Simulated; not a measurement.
# PdTm, r2SCAN: a self-consistent calculation at fixed positions

Program: an electronic-structure code (development build), plane waves with its own PAW datasets. The cell matches entry 1523877 of the Crystallography Open Database, at 0.973 times its volume per atom.

## Input

Lengths are in Å, energies in eV and positions fractional. Keys for the starting density, mixing and convergence are left out.

```yaml
crystal:
  lattice:
    - [3.40565221, 0.0, 0.0]
    - [0.0, 3.40565221, 0.0]
    - [0.0, 0.0, 3.40565221]
  atoms:
    - { symbol: Pd, position: [0.0, 0.0, 0.0] }
    - { symbol: Tm, position: [0.5, 0.5, 0.5] }
kpoints:
  mp_grid: { grid: [5, 5, 5], shift: [0.0, 0.0, 0.0] }
magnetization:
  spin_polarized: false
scf:
  occupations: { method: fermi_dirac, width: 0.0203 }
  lower_state_search: standard
hamiltonian:
  pseudopotentials: { kind: paw }
  xc: r2scan
basis:
  ecutwfc: 500
```

## Result

- Free energy: -19909.1600 eV per cell, -9954.5800 eV per atom (its zero depends on the PAW datasets)
- Energy extrapolated to zero smearing: -19909.1456 eV per cell
- Valence electrons: 41
- k-points at the start of the run: 63 (the crystal's symmetry wasn't imposed)
- Spin: not polarised

Electrons near each atom are the smooth valence density's integral over a sphere (radii in Å: Pd 1.40, Tm 1.40). The spheres may overlap, only waves up to 11 Å⁻¹ are summed, and the values aren't ionic charges.

| Atom | Electrons |
|---|---|
| Pd 1 | 17.32 |
| Tm 2 | 21.02 |

Long-wave Fourier components of the smooth valence density, as its integral over the cell times exp(-iG·r), in electrons:

| h k l | d, Å | Re | Im |
|---|---|---|---|
| 0 0 1 | 3.406 | -4.06 | 0.00 |
| 0 1 0 | 3.406 | -4.06 | 0.00 |
| 1 0 0 | 3.406 | -4.07 | 0.00 |
| 0 1 1 | 2.408 | 23.1 | 0.00 |
| 0 1 -1 | 2.408 | 23.1 | 0.00 |
| 1 0 1 | 2.408 | 23.1 | 0.00 |
| 1 0 -1 | 2.408 | 23.1 | 0.00 |
| 1 1 0 | 2.408 | 23.1 | 0.00 |
| 1 -1 0 | 2.408 | 23.1 | 0.00 |
| 1 1 1 | 1.966 | -4.37 | 0.00 |
| 1 1 -1 | 1.966 | -4.37 | 0.00 |
| 1 -1 1 | 1.966 | -4.37 | 0.00 |
| 1 -1 -1 | 1.966 | -4.37 | 0.00 |
| 0 0 2 | 1.703 | 15.3 | 0.00 |

This state isn't known to be the ground state.
